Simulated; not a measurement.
# Zn4Na3YSb4, a composed functional: a self-consistent calculation at fixed positions

Program: an electronic-structure code (development build), plane waves with its own PAW datasets. The cell is a crystal's, with a point defect. It was generated, and needn't be a real material.

## Input

Lengths are in Å, energies in eV and positions fractional. Keys for the starting density, mixing and convergence are left out.

```yaml
crystal:
  lattice:
    - [9.220118, -0.015501, 0.089362]
    - [-0.00775, 4.34898, 0.011119]
    - [0.075374, 0.018756, 7.697575]
  atoms:
    - { symbol: Zn, position: [0.369329, 0.218769, 0.504815] }
    - { symbol: Zn, position: [0.873717, 0.227978, 0.519385] }
    - { symbol: Zn, position: [0.130516, 0.806889, 0.488524] }
    - { symbol: Zn, position: [0.620218, 0.750922, 0.494362] }
    - { symbol: Na, position: [0.111235, 0.285547, 0.167552] }
    - { symbol: Na, position: [0.627881, 0.209014, 0.137255] }
    - { symbol: "Y", position: [0.381864, 0.758069, 0.832654] }
    - { symbol: Na, position: [0.863475, 0.758543, 0.84488] }
    - { symbol: Sb, position: [0.130711, 0.216626, 0.725624] }
    - { symbol: Sb, position: [0.606743, 0.242302, 0.722754] }
    - { symbol: Sb, position: [0.373668, 0.739031, 0.276687] }
    - { symbol: Sb, position: [0.87008, 0.757535, 0.284817] }
kpoints:
  mp_grid: { grid: [2, 4, 3], shift: [0.5, 0.5, 0.0] }
magnetization:
  spin_polarized: false
scf:
  occupations: { method: fermi_dirac }
  lower_state_search: "off"
hamiltonian:
  pseudopotentials: { kind: paw }
  xc: { exchange: r2scan, correlation: pbe }
basis:
  ecutwfc: 500
```

## Result

- Free energy: -47624.4275 eV per cell, -3968.7023 eV per atom (its zero depends on the PAW datasets)
- Energy extrapolated to zero smearing: -47624.3388 eV per cell
- Valence electrons: 146
- k-points at the start of the run: 12
- Spin: not polarised

Electrons near each atom are the smooth valence density's integral over a sphere (radii in Å: Zn 1.40, Na 1.40, Y 1.40, Sb 1.40). The spheres may overlap, only waves up to 11 Å⁻¹ are summed, and the values aren't ionic charges.

| Atom | Electrons |
|---|---|
| Zn 1 | 11.21 |
| Zn 2 | 11.09 |
| Zn 3 | 11.17 |
| Zn 4 | 11.15 |
| Na 5 | 8.20 |
| Na 6 | 8.20 |
| Y 7 | 8.74 |
| Na 8 | 8.19 |
| Sb 9 | 13.21 |
| Sb 10 | 13.21 |
| Sb 11 | 13.15 |
| Sb 12 | 13.13 |

Long-wave Fourier components of the smooth valence density, as its integral over the cell times exp(-iG·r), in electrons:

| h k l | d, Å | Re | Im |
|---|---|---|---|
| 1 0 0 | 9.219 | -3.06 | -1.65 |
| 0 0 1 | 7.696 | -35.4 | 2.14 |
| 1 0 1 | 5.966 | -0.04 | -0.84 |
| 1 0 -1 | 5.852 | -0.95 | 4.82 |
| 2 0 0 | 4.609 | 0.55 | 0.29 |
| 0 1 0 | 4.349 | 10.6 | -0.01 |
| 2 0 1 | 3.989 | 17.4 | -0.37 |
| 1 -1 0 | 3.939 | 3.22 | -0.09 |
| 1 1 0 | 3.928 | -0.49 | -1.54 |
| 2 0 -1 | 3.921 | -15.3 | -2.89 |
| 0 0 2 | 3.848 | -13.6 | -0.54 |
| 0 1 1 | 3.795 | 14.7 | 2.36 |
| 0 1 -1 | 3.778 | -26.8 | -4.69 |
| 1 0 2 | 3.576 | 0.00 | 3.24 |

This state isn't known to be the ground state.
